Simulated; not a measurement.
# KAuCl6, PBE: a self-consistent calculation at fixed positions

Program: an electronic-structure code (development build), plane waves with its own PAW datasets. The cell is a known structure type with other elements put in, then strained and with its atoms displaced. It was generated, and needn't be a real material.

## Input

Lengths are in Å, energies in eV and positions fractional. Keys for the starting density, mixing and convergence are left out.

```yaml
crystal:
  lattice:
    - [4.686004, 2.621266, 2.975359]
    - [-4.705392, 2.688073, 2.945872]
    - [0.048163, -5.445886, 3.081795]
  atoms:
    - { symbol: K, position: [0.500509, 0.501912, 0.501273] }
    - { symbol: Au, position: [0.995589, 0.995672, 0.99746] }
    - { symbol: Cl, position: [0.281927, 0.277806, 0.94409] }
    - { symbol: Cl, position: [0.950191, 0.275026, 0.282311] }
    - { symbol: Cl, position: [0.282011, 0.955476, 0.282781] }
    - { symbol: Cl, position: [0.050655, 0.717662, 0.723283] }
    - { symbol: Cl, position: [0.713119, 0.71344, 0.052215] }
    - { symbol: Cl, position: [0.728358, 0.051657, 0.719042] }
kpoints:
  mp_grid: { grid: [3, 3, 3], shift: [0.0, 0.5, 0.5] }
magnetization:
  spin_polarized: false
scf:
  occupations: { method: fermi_dirac }
  lower_state_search: "off"
hamiltonian:
  pseudopotentials: { kind: paw }
  xc: pbe
basis:
  ecutwfc: 420
```

## Result

- Free energy: -21168.2565 eV per cell, -2646.0321 eV per atom (its zero depends on the PAW datasets)
- Energy extrapolated to zero smearing: -21168.2381 eV per cell
- Valence electrons: 70
- k-points at the start of the run: 14
- Spin: not polarised

Electrons near each atom are the smooth valence density's integral over a sphere (radii in Å: K 1.40, Au 1.40, Cl 1.28). The spheres may overlap, only waves up to 11 Å⁻¹ are summed, and the values aren't ionic charges.

| Atom | Electrons |
|---|---|
| K 1 | 7.78 |
| Au 2 | 17.98 |
| Cl 3 | 6.15 |
| Cl 4 | 6.15 |
| Cl 5 | 6.13 |
| Cl 6 | 6.17 |
| Cl 7 | 6.16 |
| Cl 8 | 6.16 |

Long-wave Fourier components of the smooth valence density, as its integral over the cell times exp(-iG·r), in electrons:

| h k l | d, Å | Re | Im |
|---|---|---|---|
| 0 0 1 | 6.112 | 15.7 | 0.49 |
| 0 1 0 | 5.990 | 15.8 | 0.17 |
| 1 0 0 | 5.981 | 15.7 | 0.46 |
| 0 1 -1 | 4.709 | 21.8 | 0.56 |
| 1 -1 0 | 4.695 | 22.4 | 0.11 |
| 1 0 -1 | 4.652 | 21.5 | -0.16 |
| 1 0 1 | 3.977 | 13.5 | 0.89 |
| 0 1 1 | 3.947 | 13.3 | 0.45 |
| 1 1 0 | 3.884 | 13.7 | 0.23 |
| 1 -1 1 | 3.750 | 17.1 | -0.02 |
| 1 -1 -1 | 3.697 | 17.0 | -0.48 |
| 1 1 -1 | 3.651 | 17.2 | 0.27 |
| 0 0 2 | 3.056 | 8.90 | 0.74 |
| 1 1 1 | 3.000 | -14.4 | 0.96 |

This state isn't known to be the ground state.
